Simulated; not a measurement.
# Sm2Fe4, PBE: a self-consistent calculation at fixed positions

Program: an electronic-structure code (development build), plane waves with its own PAW datasets. The cell is disordered. It was generated, and needn't be a real material.

## Input

Lengths are in Å, energies in eV and positions fractional. Keys for the starting density, mixing and convergence are left out.

```yaml
crystal:
  lattice:
    - [5.382345, -0.56369, 0.266557]
    - [-0.059493, 5.153686, 0.069172]
    - [-0.499661, 1.104813, 4.452276]
  atoms:
    - { symbol: Sm, position: [0.049494, 0.643746, 0.523104] }
    - { symbol: Sm, position: [0.849409, 0.022132, 0.894544] }
    - { symbol: Fe, position: [0.560781, 0.832449, 0.431676] }
    - { symbol: Fe, position: [0.28854, 0.174703, 0.518938] }
    - { symbol: Fe, position: [0.683899, 0.319549, 0.266784] }
    - { symbol: Fe, position: [0.347855, 0.604047, 0.06044] }
kpoints:
  mp_grid: { grid: [4, 4, 4], shift: [0.5, 0.0, 0.5] }
magnetization:
  spin_polarized: false
scf:
  occupations: { method: fermi_dirac }
  lower_state_search: "off"
hamiltonian:
  pseudopotentials: { kind: paw }
  xc: pbe
basis:
  ecutwfc: 420
```

## Result

- Free energy: -34396.9365 eV per cell, -5732.8228 eV per atom (its zero depends on the PAW datasets)
- Energy extrapolated to zero smearing: -34396.1677 eV per cell
- Valence electrons: 96
- k-points at the start of the run: 32
- Spin: not polarised

Electrons near each atom are the smooth valence density's integral over a sphere (radii in Å: Sm 1.40, Fe 1.40). The spheres may overlap, only waves up to 11 Å⁻¹ are summed, and the values aren't ionic charges.

| Atom | Electrons |
|---|---|
| Sm 1 | 13.90 |
| Sm 2 | 13.77 |
| Fe 3 | 15.57 |
| Fe 4 | 15.38 |
| Fe 5 | 15.51 |
| Fe 6 | 15.42 |

Long-wave Fourier components of the smooth valence density, as its integral over the cell times exp(-iG·r), in electrons:

| h k l | d, Å | Re | Im |
|---|---|---|---|
| 1 0 0 | 5.373 | -11.0 | -0.69 |
| 0 1 0 | 4.963 | 0.87 | 3.51 |
| 0 0 1 | 4.456 | -17.1 | -13.8 |
| 1 -1 0 | 3.835 | -4.88 | 10.9 |
| 0 1 1 | 3.816 | -8.77 | 13.0 |
| 1 0 -1 | 3.533 | -3.91 | -10.5 |
| 1 1 0 | 3.482 | 5.80 | 9.31 |
| 1 0 1 | 3.336 | 8.73 | 22.6 |
| 1 -1 -1 | 3.311 | 7.08 | 9.47 |
| 0 1 -1 | 2.972 | -3.55 | -9.86 |
| 1 1 1 | 2.943 | 28.7 | -0.55 |
| 2 0 0 | 2.687 | -8.74 | 2.55 |
| 1 -1 1 | 2.622 | 0.52 | 27.1 |
| 1 1 -1 | 2.580 | 37.6 | 17.4 |

This state isn't known to be the ground state.
